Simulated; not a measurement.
# Rh4SeSn, r2SCAN: a self-consistent calculation at fixed positions

Program: an electronic-structure code (development build), plane waves with its own PAW datasets. The cell is a crystal's, with a point defect. It was generated, and needn't be a real material.

## Input

Lengths are in Å, energies in eV and positions fractional. Keys for the starting density, mixing and convergence are left out.

```yaml
crystal:
  lattice:
    - [-0.039438, 3.665965, 3.599803]
    - [3.58837, -0.022294, 3.582658]
    - [3.578861, 3.639312, -0.012785]
  atoms:
    - { symbol: Rh, position: [0.033902, 0.954754, 0.985731] }
    - { symbol: Se, position: [0.626263, 0.594565, 0.661113] }
    - { symbol: Rh, position: [0.119568, 0.620761, 0.604216] }
    - { symbol: Rh, position: [0.582588, 0.653003, 0.147357] }
    - { symbol: Rh, position: [0.634174, 0.11467, 0.596768] }
    - { symbol: Sn, position: [0.207302, 0.227871, 0.307659] }
kpoints:
  mp_grid: { grid: [4, 4, 4], shift: [0.0, 0.0, 0.5] }
magnetization:
  spin_polarized: false
scf:
  occupations: { method: fermi_dirac, width: 0.0724 }
  lower_state_search: "off"
hamiltonian:
  pseudopotentials: { kind: paw }
  xc: r2scan
total_charge: -1
basis:
  ecutwfc: 500
```

## Result

- Free energy: -37157.7350 eV per cell, -6192.9558 eV per atom (its zero depends on the PAW datasets)
- Energy extrapolated to zero smearing: -37157.6856 eV per cell
- Valence electrons: 99
- k-points at the start of the run: 32
- Spin: not polarised

Electrons near each atom are the smooth valence density's integral over a sphere (radii in Å: Rh 1.40, Se 1.40, Sn 1.40). The spheres may overlap, only waves up to 11 Å⁻¹ are summed, and the values aren't ionic charges.

| Atom | Electrons |
|---|---|
| Rh 1 | 16.23 |
| Se 2 | 15.47 |
| Rh 3 | 16.73 |
| Rh 4 | 16.69 |
| Rh 5 | 16.66 |
| Sn 6 | 12.37 |

Long-wave Fourier components of the smooth valence density, as its integral over the cell times exp(-iG·r), in electrons:

| h k l | d, Å | Re | Im |
|---|---|---|---|
| 1 0 0 | 4.213 | -3.90 | 3.86 |
| 0 1 0 | 4.187 | -3.63 | 12.0 |
| 0 0 1 | 4.173 | -10.6 | 7.51 |
| 1 1 1 | 4.153 | -2.67 | -9.85 |
| 1 0 1 | 3.663 | -2.02 | -0.17 |
| 0 1 1 | 3.603 | 4.69 | 6.06 |
| 1 1 0 | 3.598 | 6.13 | -2.29 |
| 1 -1 0 | 2.586 | 14.6 | -0.42 |
| 2 1 1 | 2.568 | 15.4 | 3.23 |
| 0 1 -1 | 2.565 | 14.8 | 9.51 |
| 1 0 -1 | 2.556 | 15.2 | -1.52 |
| 1 1 2 | 2.552 | 14.4 | 10.7 |
| 1 2 1 | 2.535 | 14.4 | 1.48 |
| 2 0 1 | 2.213 | 20.1 | 12.8 |

This state isn't known to be the ground state.
